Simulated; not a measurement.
# Ti4Os4, PBE: a self-consistent calculation at fixed positions

Program: an electronic-structure code (development build), plane waves with its own PAW datasets. The cell is disordered. It was generated, and needn't be a real material.

## Input

Lengths are in Å, energies in eV and positions fractional. Keys for the starting density, mixing and convergence are left out.

```yaml
crystal:
  lattice:
    - [4.172472, 0.288529, 0.403286]
    - [-0.59931, 5.932505, -0.223955]
    - [-0.145258, 0.992702, 4.785919]
  atoms:
    - { symbol: Ti, position: [0.324455, 0.174639, 0.589708] }
    - { symbol: Ti, position: [0.836745, 0.691361, 0.290827] }
    - { symbol: Ti, position: [0.489396, 0.560496, 0.728695] }
    - { symbol: Ti, position: [0.831226, 0.930824, 0.815084] }
    - { symbol: Os, position: [0.817487, 0.096357, 0.32024] }
    - { symbol: Os, position: [0.326657, 0.507345, 0.222565] }
    - { symbol: Os, position: [0.32577, 0.003349, 0.108003] }
    - { symbol: Os, position: [0.974269, 0.359825, 0.912588] }
kpoints:
  mp_grid: { grid: [4, 3, 4], shift: [0.5, 0.0, 0.5] }
magnetization:
  spin_polarized: false
scf:
  occupations: { method: fermi_dirac }
  lower_state_search: "off"
hamiltonian:
  pseudopotentials: { kind: paw }
  xc: pbe
basis:
  ecutwfc: 420
```

## Result

- Free energy: -55532.2545 eV per cell, -6941.5318 eV per atom (its zero depends on the PAW datasets)
- Energy extrapolated to zero smearing: -55532.1142 eV per cell
- Valence electrons: 112
- k-points at the start of the run: 24
- Spin: not polarised

Electrons near each atom are the smooth valence density's integral over a sphere (radii in Å: Ti 1.40, Os 1.40). The spheres may overlap, only waves up to 11 Å⁻¹ are summed, and the values aren't ionic charges.

| Atom | Electrons |
|---|---|
| Ti 1 | 11.72 |
| Ti 2 | 11.62 |
| Ti 3 | 11.48 |
| Ti 4 | 11.46 |
| Os 5 | 15.58 |
| Os 6 | 15.32 |
| Os 7 | 15.24 |
| Os 8 | 15.36 |

Long-wave Fourier components of the smooth valence density, as its integral over the cell times exp(-iG·r), in electrons:

| h k l | d, Å | Re | Im |
|---|---|---|---|
| 0 1 0 | 5.875 | 3.30 | -9.34 |
| 0 0 1 | 4.803 | 9.33 | -11.0 |
| 1 0 0 | 4.184 | 1.64 | -1.34 |
| 0 1 1 | 4.077 | 3.15 | -3.00 |
| 1 -1 0 | 3.490 | 14.0 | 12.5 |
| 0 1 -1 | 3.441 | -5.89 | 4.12 |
| 1 1 0 | 3.332 | -3.81 | 3.30 |
| 1 0 1 | 3.297 | 4.45 | -5.17 |
| 1 0 -1 | 3.029 | 8.47 | -2.19 |
| 1 1 1 | 2.978 | 5.40 | -11.4 |
| 0 2 0 | 2.938 | 19.7 | -10.9 |
| 1 -1 -1 | 2.865 | -8.81 | -2.40 |
| 1 -1 1 | 2.783 | -11.7 | 10.1 |
| 0 2 1 | 2.722 | -2.68 | 13.2 |

This state isn't known to be the ground state.
